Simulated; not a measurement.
# O3PbTi, a composed functional: a self-consistent calculation at fixed positions

Program: an electronic-structure code (development build), plane waves with its own PAW datasets. The cell matches entry 1521255 of the Crystallography Open Database, at 1.019 times its volume per atom.

## Input

Lengths are in Å, energies in eV and positions fractional. Keys for the starting density, mixing and convergence are left out.

```yaml
crystal:
  lattice:
    - [3.92900133, 0.0, 0.0]
    - [0.0, 3.92900133, 0.0]
    - [0.0, 0.0, 4.16138598]
  atoms:
    - { symbol: O, position: [0.5, 0.0, 0.613], spin: 0.0 }
    - { symbol: O, position: [0.0, 0.5, 0.613], spin: 0.0 }
    - { symbol: O, position: [0.5, 0.5, 0.1339], spin: 0.0 }
    - { symbol: Pb, position: [0.0, 0.0, 0.0], spin: 0.0 }
    - { symbol: Ti, position: [0.5, 0.5, 0.5281], spin: 1.0 }
kpoints:
  mp_grid: { grid: [3, 3, 3], shift: [0, 0, 0] }
magnetization:
  spin_polarized: true
scf:
  occupations: { method: fermi_dirac }
hamiltonian:
  pseudopotentials: { kind: paw }
  xc: { preset: r2scan0, exx: 0.143 }
basis:
  ecutwfc: 500
```

## Result

The hybrid ran on the mesh above. Its free energy and density were then corrected to a 5×5×4 mesh, by adding the change that an r2SCAN run showed between the two meshes.

- Free energy: -16132.6151 eV per cell, -3226.5230 eV per atom (its zero depends on the PAW datasets)
- Valence electrons: 44
- k-points at the start of the run: 6
- Spin: collinear, with every site's spin moment under 0.01 μB

Electrons near each atom are the smooth valence density's integral over a sphere (radii in Å: O 0.95, Pb 1.40, Ti 1.40). The spheres may overlap, only waves up to 11 Å⁻¹ are summed, and the values aren't ionic charges.

| Atom | Electrons |
|---|---|
| O 1 | 5.75 |
| O 2 | 5.75 |
| O 3 | 5.84 |
| Pb 4 | 11.78 |
| Ti 5 | 12.33 |

Long-wave Fourier components of the smooth valence density, as its integral over the cell times exp(-iG·r), in electrons:

| h k l | d, Å | Re | Im |
|---|---|---|---|
| 0 0 1 | 4.161 | -3.50 | 4.43 |
| 0 1 0 | 3.929 | -4.32 | 0.00 |
| 1 0 0 | 3.929 | -4.32 | 0.00 |
| 0 1 1 | 2.857 | 10.9 | 2.05 |
| 0 1 -1 | 2.857 | 10.9 | -2.05 |
| 1 0 1 | 2.857 | 10.9 | 2.05 |
| 1 0 -1 | 2.857 | 10.9 | -2.05 |
| 1 1 0 | 2.778 | 9.23 | 0.00 |
| 1 -1 0 | 2.778 | 9.23 | 0.00 |
| 1 1 1 | 2.311 | 7.85 | -6.57 |
| 1 1 -1 | 2.311 | 7.85 | 6.57 |
| 1 -1 1 | 2.311 | 7.85 | -6.57 |
| 1 -1 -1 | 2.311 | 7.85 | 6.57 |
| 0 0 2 | 2.081 | 9.83 | -11.3 |

This state isn't known to be the ground state. A hybrid can settle in a wrong state on a partly filled d or f shell, so these values are doubtful.
